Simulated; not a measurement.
# Sb2P3, r2SCAN: a self-consistent calculation at fixed positions

Program: an electronic-structure code (development build), plane waves with its own PAW datasets. The cell is a known structure type with other elements put in, at an estimated volume. It was generated, and needn't be a real material.

## Input

Lengths are in Å, energies in eV and positions fractional. Keys for the starting density, mixing and convergence are left out.

```yaml
crystal:
  lattice:
    - [3.779792, 0.0, 0.0]
    - [-1.889896, 3.273398, 0.0]
    - [-1.889896, 1.091133, 8.881773]
  atoms:
    - { symbol: Sb, position: [0.6, 0.4, 0.8] }
    - { symbol: Sb, position: [0.4, 0.6, 0.2] }
    - { symbol: P, position: [0.789, 0.211, 0.367] }
    - { symbol: P, position: [0.211, 0.789, 0.633] }
    - { symbol: P, position: [0.0, 0.0, 0.0] }
kpoints:
  mp_grid: { grid: [6, 6, 2], shift: [0.0, 0.0, 0.0] }
magnetization:
  spin_polarized: false
scf:
  occupations: { method: fermi_dirac, width: 0.0259 }
  lower_state_search: "off"
hamiltonian:
  pseudopotentials: { kind: paw }
  xc: r2scan
basis:
  ecutwfc: 500
```

## Result

- Free energy: -15274.1067 eV per cell, -3054.8213 eV per atom (its zero depends on the PAW datasets)
- Energy extrapolated to zero smearing: -15274.1054 eV per cell
- Valence electrons: 45
- k-points at the start of the run: 26
- Spin: not polarised

Electrons near each atom are the smooth valence density's integral over a sphere (radii in Å: Sb 1.40, P 1.39). The spheres may overlap, only waves up to 11 Å⁻¹ are summed, and the values aren't ionic charges.

| Atom | Electrons |
|---|---|
| Sb 1 | 13.08 |
| Sb 2 | 13.08 |
| P 3 | 4.32 |
| P 4 | 4.32 |
| P 5 | 4.42 |

Long-wave Fourier components of the smooth valence density, as its integral over the cell times exp(-iG·r), in electrons:

| h k l | d, Å | Re | Im |
|---|---|---|---|
| 0 0 1 | 8.882 | 7.06 | 0.00 |
| 0 0 2 | 4.441 | -15.8 | 0.00 |
| 1 0 0 | 3.249 | -12.1 | 0.00 |
| 1 -1 -1 | 3.249 | -12.2 | 0.00 |
| 0 1 0 | 3.249 | -12.1 | 0.00 |
| 1 0 -1 | 3.179 | 4.20 | 0.00 |
| 1 -1 0 | 3.179 | 4.19 | 0.00 |
| 0 1 1 | 3.179 | 4.20 | 0.00 |
| 0 0 3 | 2.961 | -9.66 | 0.00 |
| 0 1 -1 | 2.938 | -10.5 | 0.00 |
| 1 0 1 | 2.938 | -10.5 | 0.00 |
| 1 -1 -2 | 2.938 | -10.5 | 0.00 |
| 0 1 2 | 2.789 | 20.8 | 0.00 |
| 1 0 -2 | 2.789 | 20.8 | 0.00 |

This state isn't known to be the ground state.
